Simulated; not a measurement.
# W2Cu2O8, PBE +U: a self-consistent calculation at fixed positions

Program: an electronic-structure code (development build), plane waves with its own PAW datasets. The cell is a known structure type with other elements put in, at an estimated volume. It was generated, and needn't be a real material.

## Input

Lengths are in Å, energies in eV and positions fractional. Keys for the starting density, mixing and convergence are left out.

```yaml
crystal:
  lattice:
    - [4.8601294, 0.0, 0.0]
    - [0.0, 5.85261912, 0.0]
    - [-0.01509164, 0.0, 5.08521023]
  atoms:
    - { symbol: W, position: [0.0, 0.1808, 0.25], spin: 1.0 }
    - { symbol: W, position: [0.0, 0.8192, 0.75], spin: -1.0 }
    - { symbol: Cu, position: [0.5, 0.3215, 0.75], spin: 1.0 }
    - { symbol: Cu, position: [0.5, 0.6785, 0.25], spin: -1.0 }
    - { symbol: O, position: [0.2158, 0.1068, 0.5833] }
    - { symbol: O, position: [0.7842, 0.1068, 0.9167] }
    - { symbol: O, position: [0.7842, 0.8932, 0.4167] }
    - { symbol: O, position: [0.2158, 0.8932, 0.0833] }
    - { symbol: O, position: [0.2623, 0.385, 0.0912] }
    - { symbol: O, position: [0.7377, 0.385, 0.4088] }
    - { symbol: O, position: [0.7377, 0.615, 0.9088] }
    - { symbol: O, position: [0.2623, 0.615, 0.5912] }
kpoints:
  mp_grid: { grid: [4, 3, 4], shift: [0.5, 0.5, 0.0] }
magnetization:
  spin_polarized: true
scf:
  occupations: { method: fermi_dirac }
hamiltonian:
  pseudopotentials: { kind: paw }
  xc: pbe
  hubbard:
    projectors: all-electron-ortho-atomic
    sites: [{ species: Cu, l: d, u: 7.28, j: 0.44 }]
basis:
  ecutwfc: 420
```

## Result

- Free energy: -38554.4349 eV per cell, -3212.8696 eV per atom (its zero depends on the PAW datasets)
- Energy extrapolated to zero smearing: -38554.4341 eV per cell
- Valence electrons: 114
- k-points at the start of the run: 16
- Spin: collinear
- Total spin moment of the cell: about 0.0 μB

Electrons near each atom are the smooth valence density's integral over a sphere (radii in Å: W 1.40, Cu 1.40, O 0.95). The spheres may overlap, only waves up to 11 Å⁻¹ are summed, and the values aren't ionic charges. The spin moments are the program's own, from other spheres that don't overlap.

| Atom | Electrons | Spin moment, μB |
|---|---|---|
| W 1 | 12.65 | 0.00 |
| W 2 | 12.65 | 0.00 |
| Cu 3 | 18.36 | 0.75 |
| Cu 4 | 18.36 | -0.75 |
| O 5 | 5.68 | 0.01 |
| O 6 | 5.68 | 0.01 |
| O 7 | 5.68 | -0.01 |
| O 8 | 5.68 | -0.01 |
| O 9 | 5.63 | 0.04 |
| O 10 | 5.63 | 0.04 |
| O 11 | 5.63 | -0.04 |
| O 12 | 5.63 | -0.04 |

Long-wave Fourier components of the smooth valence density, as its integral over the cell times exp(-iG·r), in electrons:

| h k l | d, Å | Re | Im |
|---|---|---|---|
| 0 1 0 | 5.853 | -4.82 | 0.00 |
| 1 0 0 | 4.860 | -9.93 | 0.00 |
| 0 1 1 | 3.839 | 11.4 | 0.00 |
| 0 1 -1 | 3.839 | -11.4 | 0.00 |
| 1 1 0 | 3.739 | 25.2 | 0.00 |
| 1 -1 0 | 3.739 | 25.2 | 0.00 |
| 1 1 -1 | 3.016 | 36.6 | 0.00 |
| 1 -1 -1 | 3.016 | -36.6 | 0.00 |
| 1 1 1 | 3.009 | -37.5 | 0.00 |
| 1 -1 1 | 3.009 | 37.5 | 0.00 |
| 0 2 0 | 2.926 | -20.4 | 0.00 |
| 0 0 2 | 2.543 | -23.8 | 0.00 |
| 0 2 1 | 2.536 | -13.5 | 0.00 |
| 0 2 -1 | 2.536 | 13.5 | 0.00 |

This state isn't known to be the ground state.
